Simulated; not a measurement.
# Sb2Au2Eu2, r2SCAN: a self-consistent calculation at fixed positions

Program: an electronic-structure code (development build), plane waves with its own PAW datasets. The cell is a slab in vacuum. It was generated, and needn't be a real material.

## Input

Lengths are in Å, energies in eV and positions fractional. Keys for the starting density, mixing and convergence are left out.

```yaml
crystal:
  lattice:
    - [4.720791, 0.0, 0.0]
    - [2.828411, -9.651642, 0.0]
    - [0.0, 0.0, 14.930356]
  atoms:
    - { symbol: Sb, position: [0.055072, 0.123756, 0.162389] }
    - { symbol: Sb, position: [0.330528, 0.593916, 0.217302] }
    - { symbol: Au, position: [0.286849, 0.734302, 0.046594] }
    - { symbol: Au, position: [0.562315, 0.17648, 0.086233] }
    - { symbol: Eu, position: [0.682573, 0.856905, 0.194838], spin: 7.0 }
    - { symbol: Eu, position: [0.89052, 0.454424, 0.069245], spin: -7.0 }
kpoints:
  mp_grid: { grid: [4, 2, 1], shift: [0.0, 0.0, 0.0] }
magnetization:
  spin_polarized: true
scf:
  occupations: { method: fermi_dirac, width: 0.0134 }
hamiltonian:
  pseudopotentials: { kind: paw }
  xc: r2scan
basis:
  ecutwfc: 500
```

## Result

- Free energy: -56885.9093 eV per cell, -9480.9849 eV per atom (its zero depends on the PAW datasets)
- Energy extrapolated to zero smearing: -56885.9077 eV per cell
- Valence electrons: 102
- k-points at the start of the run: 6
- Spin: collinear
- Total spin moment of the cell: about 0.2 μB

Electrons near each atom are the smooth valence density's integral over a sphere (radii in Å: Sb 1.40, Au 1.40, Eu 1.40). The spheres may overlap, only waves up to 11 Å⁻¹ are summed, and the values aren't ionic charges. The spin moments are the program's own, from other spheres that don't overlap.

| Atom | Electrons | Spin moment, μB |
|---|---|---|
| Sb 1 | 13.14 | -0.04 |
| Sb 2 | 13.02 | 0.07 |
| Au 3 | 17.73 | 0.04 |
| Au 4 | 17.85 | -0.02 |
| Eu 5 | 14.71 | 6.93 |
| Eu 6 | 14.72 | -6.97 |

Long-wave Fourier components of the smooth valence density, as its integral over the cell times exp(-iG·r), in electrons:

| h k l | d, Å | Re | Im |
|---|---|---|---|
| 0 0 1 | 14.930 | 64.9 | -64.3 |
| 0 1 0 | 9.652 | -0.65 | 7.60 |
| 0 1 1 | 8.105 | 3.58 | -3.24 |
| 0 1 -1 | 8.105 | -7.47 | 3.29 |
| 0 0 2 | 7.465 | 2.16 | -64.0 |
| 0 1 2 | 5.905 | -12.6 | -11.4 |
| 0 1 -2 | 5.905 | -2.33 | -1.95 |
| 0 0 3 | 4.977 | -18.0 | -25.2 |
| 0 2 0 | 4.826 | -12.1 | -19.0 |
| 1 1 0 | 4.633 | 10.3 | 0.48 |
| 0 2 1 | 4.592 | -25.6 | -8.38 |
| 0 2 -1 | 4.592 | 0.67 | -14.2 |
| 1 0 0 | 4.530 | -7.62 | -3.67 |
| 1 1 1 | 4.425 | 9.52 | -5.45 |

This state isn't known to be the ground state.
